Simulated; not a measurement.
# Si4V4O12, PBE +U: a self-consistent calculation at fixed positions

Program: an electronic-structure code (development build), plane waves with its own PAW datasets. The cell is a known structure type with other elements put in, at an estimated volume. It was generated, and needn't be a real material.

## Input

Lengths are in Å, energies in eV and positions fractional. Keys for the starting density, mixing and convergence are left out.

```yaml
crystal:
  lattice:
    - [2.34615409, 4.06365325, 0.0]
    - [-4.69230818, 8.1273065, 0.0]
    - [0.0, -2.70910284, 4.48520128]
  atoms:
    - { symbol: Si, position: [0.15768, 0.07884, 0.47304] }
    - { symbol: Si, position: [0.15768, 0.57884, 0.47304] }
    - { symbol: Si, position: [0.84232, 0.42116, 0.52696] }
    - { symbol: Si, position: [0.84232, 0.92116, 0.52696] }
    - { symbol: V, position: [0.3597, 0.17985, 0.0791] }
    - { symbol: V, position: [0.3597, 0.67985, 0.0791] }
    - { symbol: V, position: [0.6403, 0.32015, 0.9209] }
    - { symbol: V, position: [0.6403, 0.82015, 0.9209] }
    - { symbol: O, position: [0.56217, 0.477735, 0.72231] }
    - { symbol: O, position: [0.56217, 0.977735, 0.72231] }
    - { symbol: O, position: [0.20467, 0.281085, 0.72231] }
    - { symbol: O, position: [0.20467, 0.781085, 0.72231] }
    - { symbol: O, position: [0.95547, 0.102335, 0.72231] }
    - { symbol: O, position: [0.95547, 0.602335, 0.72231] }
    - { symbol: O, position: [0.43783, 0.022265, 0.27769] }
    - { symbol: O, position: [0.43783, 0.522265, 0.27769] }
    - { symbol: O, position: [0.79533, 0.218915, 0.27769] }
    - { symbol: O, position: [0.79533, 0.718915, 0.27769] }
    - { symbol: O, position: [0.04453, 0.397665, 0.27769] }
    - { symbol: O, position: [0.04453, 0.897665, 0.27769] }
kpoints:
  mp_grid: { grid: [5, 3, 4], shift: [0.0, 0.5, 0.0] }
magnetization:
  spin_polarized: true
scf:
  occupations: { method: fermi_dirac }
hamiltonian:
  pseudopotentials: { kind: paw }
  xc: pbe
  hubbard:
    projectors: all-electron-ortho-atomic
    sites: [{ species: V, l: d, u_eff: 5.52 }]
basis:
  ecutwfc: 420
```

## Result

- Free energy: -21006.3052 eV per cell, -1050.3153 eV per atom (its zero depends on the PAW datasets)
- Energy extrapolated to zero smearing: -21006.3052 eV per cell
- Valence electrons: 140
- k-points at the start of the run: 31 (the crystal's symmetry wasn't imposed)
- Spin: collinear
- Total spin moment of the cell: about 0.0 μB

Electrons near each atom are the smooth valence density's integral over a sphere (radii in Å: Si 1.40, V 1.40, O 0.95). The spheres may overlap, only waves up to 11 Å⁻¹ are summed, and the values aren't ionic charges. The spin moments are the program's own, from other spheres that don't overlap.

| Atom | Electrons | Spin moment, μB |
|---|---|---|
| Si 1 | 6.53 | 0.00 |
| Si 2 | 6.53 | 0.00 |
| Si 3 | 6.53 | 0.00 |
| Si 4 | 6.53 | 0.00 |
| V 5 | 12.85 | 2.10 |
| V 6 | 12.85 | 2.10 |
| V 7 | 12.85 | -2.10 |
| V 8 | 12.85 | -2.10 |
| O 9 | 5.97 | -0.01 |
| O 10 | 5.97 | -0.01 |
| O 11 | 5.97 | -0.01 |
| O 12 | 5.97 | -0.01 |
| O 13 | 5.97 | -0.01 |
| O 14 | 5.97 | -0.01 |
| O 15 | 5.97 | 0.01 |
| O 16 | 5.97 | 0.01 |
| O 17 | 5.97 | 0.01 |
| O 18 | 5.97 | 0.01 |
| O 19 | 5.97 | 0.01 |
| O 20 | 5.97 | 0.01 |

Long-wave Fourier components of the smooth valence density, as its integral over the cell times exp(-iG·r), in electrons:

| h k l | d, Å | Re | Im |
|---|---|---|---|
| 0 0 1 | 4.485 | 17.2 | 0.00 |
| 0 2 0 | 3.890 | -14.7 | 0.00 |
| 1 0 0 | 3.890 | -14.7 | 0.00 |
| 1 2 -1 | 3.890 | -14.7 | 0.00 |
| 0 2 -1 | 3.478 | -16.0 | 0.00 |
| 1 0 -1 | 3.478 | -16.0 | 0.00 |
| 1 2 0 | 3.478 | -16.0 | 0.00 |
| 0 2 1 | 2.591 | -25.5 | 0.00 |
| 1 0 1 | 2.591 | -25.5 | 0.00 |
| 1 2 -2 | 2.591 | -25.5 | 0.00 |
| 1 -2 0 | 2.346 | 8.18 | 0.00 |
| 1 4 -1 | 2.346 | 8.18 | 0.00 |
| 2 2 -1 | 2.346 | 8.18 | 0.00 |
| 0 2 -2 | 2.244 | 5.44 | 0.00 |

This state isn't known to be the ground state.
